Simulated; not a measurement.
# Bi4Se4, PBE: a self-consistent calculation at fixed positions

Program: an electronic-structure code (development build), plane waves with its own PAW datasets. The cell is a known structure type with other elements put in, then strained and with its atoms displaced. It was generated, and needn't be a real material.

## Input

Lengths are in Å, energies in eV and positions fractional. Keys for the starting density, mixing and convergence are left out.

```yaml
crystal:
  lattice:
    - [-4.284871, 4.135819, 3.691467]
    - [4.192989, -4.04075, 3.476384]
    - [4.180356, 3.936235, -3.582092]
  atoms:
    - { symbol: Bi, position: [0.265687, 0.262228, 0.00326] }
    - { symbol: Bi, position: [0.739702, 0.731392, 0.977411] }
    - { symbol: Bi, position: [0.759865, 0.263684, 0.534787] }
    - { symbol: Bi, position: [0.250638, 0.739085, 0.50615] }
    - { symbol: Se, position: [0.681091, 0.190078, 0.83791] }
    - { symbol: Se, position: [0.157158, 0.316392, 0.486096] }
    - { symbol: Se, position: [0.297754, 0.802379, 0.143674] }
    - { symbol: Se, position: [0.835611, 0.684423, 0.503822] }
kpoints:
  mp_grid: { grid: [4, 4, 3], shift: [0.0, 0.0, 0.0] }
magnetization:
  spin_polarized: false
scf:
  occupations: { method: fermi_dirac }
  lower_state_search: "off"
hamiltonian:
  pseudopotentials: { kind: paw }
  xc: pbe
basis:
  ecutwfc: 420
```

## Result

- Free energy: -71460.7848 eV per cell, -8932.5981 eV per atom (its zero depends on the PAW datasets)
- Energy extrapolated to zero smearing: -71460.7158 eV per cell
- Valence electrons: 124
- k-points at the start of the run: 26
- Spin: not polarised

Electrons near each atom are the smooth valence density's integral over a sphere (radii in Å: Bi 1.40, Se 1.40). The spheres may overlap, only waves up to 11 Å⁻¹ are summed, and the values aren't ionic charges.

| Atom | Electrons |
|---|---|
| Bi 1 | 12.59 |
| Bi 2 | 12.59 |
| Bi 3 | 12.91 |
| Bi 4 | 12.86 |
| Se 5 | 15.12 |
| Se 6 | 14.97 |
| Se 7 | 14.88 |
| Se 8 | 14.92 |

Long-wave Fourier components of the smooth valence density, as its integral over the cell times exp(-iG·r), in electrons:

| h k l | d, Å | Re | Im |
|---|---|---|---|
| 1 -1 0 | 5.882 | -12.4 | -1.13 |
| 0 0 1 | 5.738 | -11.8 | 4.59 |
| 1 0 -1 | 5.511 | 3.57 | 0.39 |
| 1 0 0 | 5.428 | 3.61 | -0.32 |
| 0 1 0 | 5.377 | -5.73 | 0.21 |
| 0 1 -1 | 5.288 | -3.95 | 0.10 |
| 1 -1 -1 | 4.185 | 10.3 | 0.43 |
| 1 -1 1 | 4.034 | 13.0 | -4.74 |
| 1 1 -1 | 3.582 | 10.7 | -0.07 |
| 2 -1 -1 | 3.373 | -37.7 | -1.21 |
| 2 -1 0 | 3.313 | 30.8 | 2.06 |
| 1 0 -2 | 3.285 | 31.9 | -2.33 |
| 1 -2 0 | 3.278 | -30.1 | -0.74 |
| 0 1 1 | 3.259 | 29.9 | 1.42 |

This state isn't known to be the ground state.
